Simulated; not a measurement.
# F6CuSn, HSE06: a self-consistent calculation at fixed positions

Program: an electronic-structure code (development build), plane waves with its own PAW datasets. The cell is strained, with displaced atoms. It was generated, and needn't be a real material.

## Input

Lengths are in Å, energies in eV and positions fractional. Keys for the starting density, mixing and convergence are left out.

```yaml
crystal:
  lattice:
    - [2.554203, 4.490124, 0.018044]
    - [-2.575088, 4.502182, 0.046872]
    - [-2.594013, 1.538399, 4.574858]
  atoms:
    - { symbol: F, position: [0.387777, 0.603239, 0.24685] }
    - { symbol: F, position: [0.954153, 0.176537, 0.229139] }
    - { symbol: F, position: [0.813964, 0.72331, 0.295704] }
    - { symbol: F, position: [0.56926, 0.374655, 0.76235] }
    - { symbol: F, position: [0.951186, 0.825556, 0.775768] }
    - { symbol: F, position: [0.126592, 0.21824, 0.706738] }
    - { symbol: Cu, position: [0.495322, 0.962898, 0.488092] }
    - { symbol: Sn, position: [0.005068, 0.011015, 0.982014] }
kpoints:
  mp_grid: { grid: [3, 3, 2], shift: [0, 0, 0] }
magnetization:
  spin_polarized: false
scf:
  occupations: { method: fermi_dirac, width: 0.012 }
hamiltonian:
  pseudopotentials: { kind: paw }
  xc: hse06
basis:
  ecutwfc: 420
```

## Result

The hybrid ran on the mesh above. Its free energy and density were then corrected to a 4×5×4 mesh, by adding the change that a PBE run showed between the two meshes.

- Free energy: -17496.2323 eV per cell, -2187.0290 eV per atom (its zero depends on the PAW datasets)
- Valence electrons: 75
- k-points at the start of the run: 10
- Spin: not polarised

Electrons near each atom are the smooth valence density's integral over a sphere (radii in Å: F 0.96, Cu 1.40, Sn 1.40). The spheres may overlap, only waves up to 11 Å⁻¹ are summed, and the values aren't ionic charges.

| Atom | Electrons |
|---|---|
| F 1 | 6.82 |
| F 2 | 6.78 |
| F 3 | 6.64 |
| F 4 | 6.77 |
| F 5 | 6.77 |
| F 6 | 6.91 |
| Cu 7 | 17.55 |
| Sn 8 | 14.03 |

Long-wave Fourier components of the smooth valence density, as its integral over the cell times exp(-iG·r), in electrons:

| h k l | d, Å | Re | Im |
|---|---|---|---|
| 0 0 1 | 4.549 | -7.06 | -0.06 |
| 0 1 1 | 4.264 | 4.02 | -1.83 |
| 1 1 0 | 4.252 | 2.42 | -4.75 |
| 1 0 0 | 4.224 | 2.26 | 2.80 |
| 1 1 1 | 3.780 | 21.9 | 5.64 |
| 1 0 -1 | 3.730 | 21.1 | -2.72 |
| 0 1 0 | 3.707 | 20.8 | 2.33 |
| 0 1 2 | 2.733 | 15.9 | 5.85 |
| 1 0 1 | 2.703 | 22.9 | 3.04 |
| 1 1 -1 | 2.699 | 29.0 | 3.26 |
| 1 2 1 | 2.593 | 11.8 | 3.02 |
| 2 1 0 | 2.583 | 7.04 | -2.66 |
| 1 -1 -1 | 2.564 | 5.65 | -7.69 |
| 1 1 2 | 2.348 | -17.3 | -6.03 |

This state isn't known to be the ground state.
